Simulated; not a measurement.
# Cu8Y4, PBE: a self-consistent calculation at fixed positions

Program: an electronic-structure code (development build), plane waves with its own PAW datasets. The cell is strained, with displaced atoms. It was generated, and needn't be a real material.

## Input

Lengths are in Å, energies in eV and positions fractional. Keys for the starting density, mixing and convergence are left out.

```yaml
crystal:
  lattice:
    - [-2.099406, 3.495953, 3.790236]
    - [6.595494, 3.654046, 3.816424]
    - [2.225847, 3.470561, -3.69169]
  atoms:
    - { symbol: Cu, position: [0.14365, 0.080969, 0.914991] }
    - { symbol: Cu, position: [0.614462, 0.57829, 0.890918] }
    - { symbol: Cu, position: [0.526978, 0.097064, 0.244813] }
    - { symbol: Cu, position: [0.02948, 0.568274, 0.350729] }
    - { symbol: Cu, position: [0.355534, 0.423266, 0.10609] }
    - { symbol: Cu, position: [0.834039, 0.922857, 0.15202] }
    - { symbol: Cu, position: [0.965056, 0.418212, 0.690643] }
    - { symbol: Cu, position: [0.50108, 0.925045, 0.775961] }
    - { symbol: "Y", position: [0.541166, 0.258885, 0.665115] }
    - { symbol: "Y", position: [0.055265, 0.796556, 0.711793] }
    - { symbol: "Y", position: [0.985012, 0.214398, 0.2881] }
    - { symbol: "Y", position: [0.476115, 0.72875, 0.289954] }
kpoints:
  mp_grid: { grid: [4, 3, 4], shift: [0.0, 0.5, 0.5] }
magnetization:
  spin_polarized: false
scf:
  occupations: { method: fermi_dirac }
  lower_state_search: "off"
hamiltonian:
  pseudopotentials: { kind: paw }
  xc: pbe
basis:
  ecutwfc: 420
```

## Result

- Free energy: -68397.8066 eV per cell, -5699.8172 eV per atom (its zero depends on the PAW datasets)
- Energy extrapolated to zero smearing: -68397.6793 eV per cell
- Valence electrons: 196
- k-points at the start of the run: 24
- Spin: not polarised

Electrons near each atom are the smooth valence density's integral over a sphere (radii in Å: Cu 1.40, Y 1.40). The spheres may overlap, only waves up to 11 Å⁻¹ are summed, and the values aren't ionic charges.

| Atom | Electrons |
|---|---|
| Cu 1 | 18.61 |
| Cu 2 | 18.48 |
| Cu 3 | 18.73 |
| Cu 4 | 18.67 |
| Cu 5 | 18.51 |
| Cu 6 | 18.72 |
| Cu 7 | 18.70 |
| Cu 8 | 18.58 |
| Y 9 | 8.84 |
| Y 10 | 8.82 |
| Y 11 | 8.84 |
| Y 12 | 8.86 |

Long-wave Fourier components of the smooth valence density, as its integral over the cell times exp(-iG·r), in electrons:

| h k l | d, Å | Re | Im |
|---|---|---|---|
| 0 1 0 | 7.535 | 1.63 | -3.99 |
| 1 1 0 | 5.172 | -29.6 | 2.52 |
| 0 1 1 | 5.147 | 11.6 | -4.66 |
| 1 0 0 | 5.059 | -4.83 | 1.60 |
| 0 0 1 | 5.030 | 28.4 | -3.99 |
| 1 0 -1 | 4.321 | -21.4 | -3.66 |
| 0 2 0 | 3.767 | 44.6 | -1.31 |
| 1 2 0 | 3.755 | -2.07 | 6.36 |
| 1 -1 -1 | 3.750 | 36.9 | 11.4 |
| 0 2 1 | 3.748 | 1.94 | 0.41 |
| 1 1 -1 | 3.746 | -37.4 | -8.37 |
| 1 -1 0 | 3.627 | -1.89 | 6.65 |
| 0 1 -1 | 3.615 | 17.2 | 3.03 |
| 1 1 1 | 3.481 | 68.0 | -6.14 |

This state isn't known to be the ground state.
